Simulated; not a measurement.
# ZnSi, PBE: a self-consistent calculation at fixed positions

Program: an electronic-structure code (development build), plane waves with its own PAW datasets. The system is an isolated atom, molecule or cluster in a periodic box.

## Input

Lengths are in Å, energies in eV and positions fractional. Keys for the starting density, mixing and convergence are left out.

```yaml
crystal:
  lattice:
    - [12.008059, 0.0, 0.0]
    - [0.0, 12.624625, 0.0]
    - [0.0, 0.0, 13.597885]
  atoms:
    - { symbol: Zn, position: [0.612181, 0.806923, 0.709554] }
    - { symbol: Si, position: [0.608702, 0.960973, 0.876874] }
kpoints:
  mp_grid: { grid: [1, 1, 1], shift: [0.0, 0.0, 0.0] }
magnetization:
  spin_polarized: false
scf:
  occupations: { method: cold, width: 0.1621 }
  lower_state_search: "off"
hamiltonian:
  pseudopotentials: { kind: paw }
  xc: pbe
basis:
  ecutwfc: 420
```

## Result

- Free energy: -3949.0779 eV per cell, -1974.5390 eV per atom (its zero depends on the PAW datasets)
- Energy extrapolated to zero smearing: -3949.0282 eV per cell
- Valence electrons: 16
- k-points at the start of the run: 1
- Spin: not polarised

Electrons near each atom are the smooth valence density's integral over a sphere (radii in Å: Zn 1.40, Si 1.40). The spheres may overlap, only waves up to 11 Å⁻¹ are summed, and the values aren't ionic charges.

| Atom | Electrons |
|---|---|
| Zn 1 | 10.79 |
| Si 2 | 2.57 |

Long-wave Fourier components of the smooth valence density, as its integral over the cell times exp(-iG·r), in electrons:

| h k l | d, Å | Re | Im |
|---|---|---|---|
| 0 0 1 | 13.598 | -0.20 | 14.0 |
| 0 1 0 | 12.625 | 7.72 | 11.8 |
| 1 0 0 | 12.008 | -11.7 | 9.84 |
| 0 1 1 | 9.252 | -9.47 | 4.24 |
| 0 1 -1 | 9.252 | 12.3 | -8.27 |
| 1 0 1 | 9.001 | -8.39 | -10.5 |
| 1 0 -1 | 9.001 | 8.89 | 9.95 |
| 1 1 0 | 8.701 | -13.0 | -4.05 |
| 1 -1 0 | 8.701 | 1.80 | 13.4 |
| 1 1 1 | 7.329 | 4.60 | -9.11 |
| 1 1 -1 | 7.329 | -3.89 | 13.7 |
| 1 -1 1 | 7.329 | -14.1 | 1.51 |
| 1 -1 -1 | 7.329 | 9.60 | -3.05 |
| 0 0 2 | 6.799 | -9.54 | -2.21 |

This state isn't known to be the ground state.
